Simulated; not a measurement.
# Nb8VSr6, r2SCAN: a self-consistent calculation at fixed positions

Program: an electronic-structure code (development build), plane waves with its own PAW datasets. The cell is a known structure type with other elements put in, at an estimated volume. It was generated, and needn't be a real material.

## Input

Lengths are in Å, energies in eV and positions fractional. Keys for the starting density, mixing and convergence are left out.

```yaml
crystal:
  lattice:
    - [0.0, 5.391544, 5.391544]
    - [5.391544, 0.0, 5.391544]
    - [5.391544, 5.391544, 0.0]
  atoms:
    - { symbol: Nb, position: [0.25, 0.25, 0.25] }
    - { symbol: Nb, position: [0.75, 0.75, 0.75] }
    - { symbol: V, position: [0.0, 0.0, 0.0] }
    - { symbol: Sr, position: [0.5, 0.0, 0.0] }
    - { symbol: Sr, position: [0.5, 0.0, 0.5] }
    - { symbol: Sr, position: [0.0, 0.5, 0.5] }
    - { symbol: Sr, position: [0.0, 0.5, 0.0] }
    - { symbol: Sr, position: [0.5, 0.5, 0.0] }
    - { symbol: Sr, position: [0.0, 0.0, 0.5] }
    - { symbol: Nb, position: [0.755, 0.245, 0.245] }
    - { symbol: Nb, position: [0.245, 0.755, 0.245] }
    - { symbol: Nb, position: [0.245, 0.755, 0.755] }
    - { symbol: Nb, position: [0.755, 0.245, 0.755] }
    - { symbol: Nb, position: [0.245, 0.245, 0.755] }
    - { symbol: Nb, position: [0.755, 0.755, 0.245] }
kpoints:
  mp_grid: { grid: [3, 3, 3], shift: [0.0, 0.0, 0.0] }
magnetization:
  spin_polarized: false
scf:
  occupations: { method: fermi_dirac }
  lower_state_search: "off"
hamiltonian:
  pseudopotentials: { kind: paw }
  xc: r2scan
basis:
  ecutwfc: 500
```

## Result

- Free energy: -60716.5628 eV per cell, -4047.7709 eV per atom (its zero depends on the PAW datasets)
- Energy extrapolated to zero smearing: -60716.2181 eV per cell
- Valence electrons: 177
- k-points at the start of the run: 4
- Spin: not polarised

Electrons near each atom are the smooth valence density's integral over a sphere (radii in Å: Nb 1.40, V 1.40, Sr 1.40). The spheres may overlap, only waves up to 11 Å⁻¹ are summed, and the values aren't ionic charges.

| Atom | Electrons |
|---|---|
| Nb 1 | 11.63 |
| Nb 2 | 11.63 |
| V 3 | 12.40 |
| Sr 4 | 8.78 |
| Sr 5 | 8.78 |
| Sr 6 | 8.78 |
| Sr 7 | 8.78 |
| Sr 8 | 8.78 |
| Sr 9 | 8.78 |
| Nb 10 | 11.43 |
| Nb 11 | 11.43 |
| Nb 12 | 11.43 |
| Nb 13 | 11.43 |
| Nb 14 | 11.43 |
| Nb 15 | 11.43 |

Long-wave Fourier components of the smooth valence density, as its integral over the cell times exp(-iG·r), in electrons:

| h k l | d, Å | Re | Im |
|---|---|---|---|
| 0 0 1 | 6.226 | 13.7 | 0.00 |
| 0 1 0 | 6.226 | 13.7 | 0.00 |
| 1 0 0 | 6.226 | 13.7 | 0.00 |
| 1 1 1 | 6.226 | 13.7 | 0.00 |
| 0 1 1 | 5.391 | -4.03 | 0.00 |
| 1 0 1 | 5.391 | -4.03 | 0.00 |
| 1 1 0 | 5.391 | -4.03 | 0.00 |
| 0 1 -1 | 3.812 | -2.05 | 0.00 |
| 1 0 -1 | 3.812 | -2.05 | 0.00 |
| 1 1 2 | 3.812 | -2.05 | 0.00 |
| 1 2 1 | 3.812 | -2.05 | 0.00 |
| 1 -1 0 | 3.812 | -2.05 | 0.00 |
| 2 1 1 | 3.812 | -2.05 | 0.00 |
| 1 1 -1 | 3.251 | 8.28 | 0.00 |

This state isn't known to be the ground state.
